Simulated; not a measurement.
# Os2Hg4, PBE with spin-orbit coupling: a self-consistent calculation at fixed positions

Program: an electronic-structure code (development build), plane waves with its own PAW datasets. The cell is a known structure type with other elements put in, at an estimated volume. It was generated, and needn't be a real material.

## Input

Lengths are in Å, energies in eV and positions fractional. Keys for the starting density, mixing and convergence are left out.

```yaml
crystal:
  lattice:
    - [0.0, 4.960235, 4.960235]
    - [4.960235, 0.0, 4.960235]
    - [4.960235, 4.960235, 0.0]
  atoms:
    - { symbol: Os, position: [0.0, 0.0, 0.0], spin: 2, spin_axis: [0.70711, 0.70711, 0.0] }
    - { symbol: Os, position: [0.25, 0.25, 0.25], spin: 2, spin_axis: [0.70711, 0.70711, 0.0] }
    - { symbol: Hg, position: [0.125, 0.125, 0.125] }
    - { symbol: Hg, position: [0.625, 0.125, 0.125] }
    - { symbol: Hg, position: [0.125, 0.125, 0.625] }
    - { symbol: Hg, position: [0.125, 0.625, 0.125] }
kpoints:
  mp_grid: { grid: [3, 3, 3], shift: [0.0, 0.0, 0.0] }
magnetization:
  noncollinear: true
  spin_orbit: true
scf:
  occupations: { method: fermi_dirac, width: 0.0361 }
hamiltonian:
  pseudopotentials: { kind: paw_fr }
  xc: pbe
basis:
  ecutwfc: 420
```

## Result

- Free energy: -78220.7658 eV per cell, -13036.7943 eV per atom (its zero depends on the PAW datasets)
- Energy extrapolated to zero smearing: -78220.7523 eV per cell
- Valence electrons: 112
- k-points at the start of the run: 8
- Spin: spinor wavefunctions, with every site's spin moment under 0.01 μB

Electrons near each atom are the smooth valence density's integral over a sphere (radii in Å: Os 1.40, Hg 1.40). The spheres may overlap, only waves up to 11 Å⁻¹ are summed, and the values aren't ionic charges.

| Atom | Electrons |
|---|---|
| Os 1 | 16.64 |
| Os 2 | 16.64 |
| Hg 3 | 19.58 |
| Hg 4 | 19.58 |
| Hg 5 | 19.58 |
| Hg 6 | 19.58 |

Long-wave Fourier components of the smooth valence density, as its integral over the cell times exp(-iG·r), in electrons:

| h k l | d, Å | Re | Im |
|---|---|---|---|
| 0 0 1 | 5.728 | 38.0 | -38.0 |
| 0 1 0 | 5.728 | 38.0 | -38.0 |
| 1 0 0 | 5.728 | 38.0 | -38.0 |
| 1 1 1 | 5.728 | 38.0 | 38.0 |
| 0 1 -1 | 3.507 | 21.1 | 0.00 |
| 1 0 -1 | 3.507 | 21.1 | 0.00 |
| 1 1 2 | 3.507 | 21.1 | 0.00 |
| 1 2 1 | 3.507 | 21.1 | 0.00 |
| 1 -1 0 | 3.507 | 21.1 | 0.00 |
| 2 1 1 | 3.507 | 21.1 | 0.00 |
| 0 1 2 | 2.991 | -8.43 | -8.43 |
| 0 2 1 | 2.991 | -8.43 | -8.43 |
| 1 0 2 | 2.991 | -8.43 | -8.43 |
| 1 1 -1 | 2.991 | -8.43 | 8.43 |

This state isn't known to be the ground state.
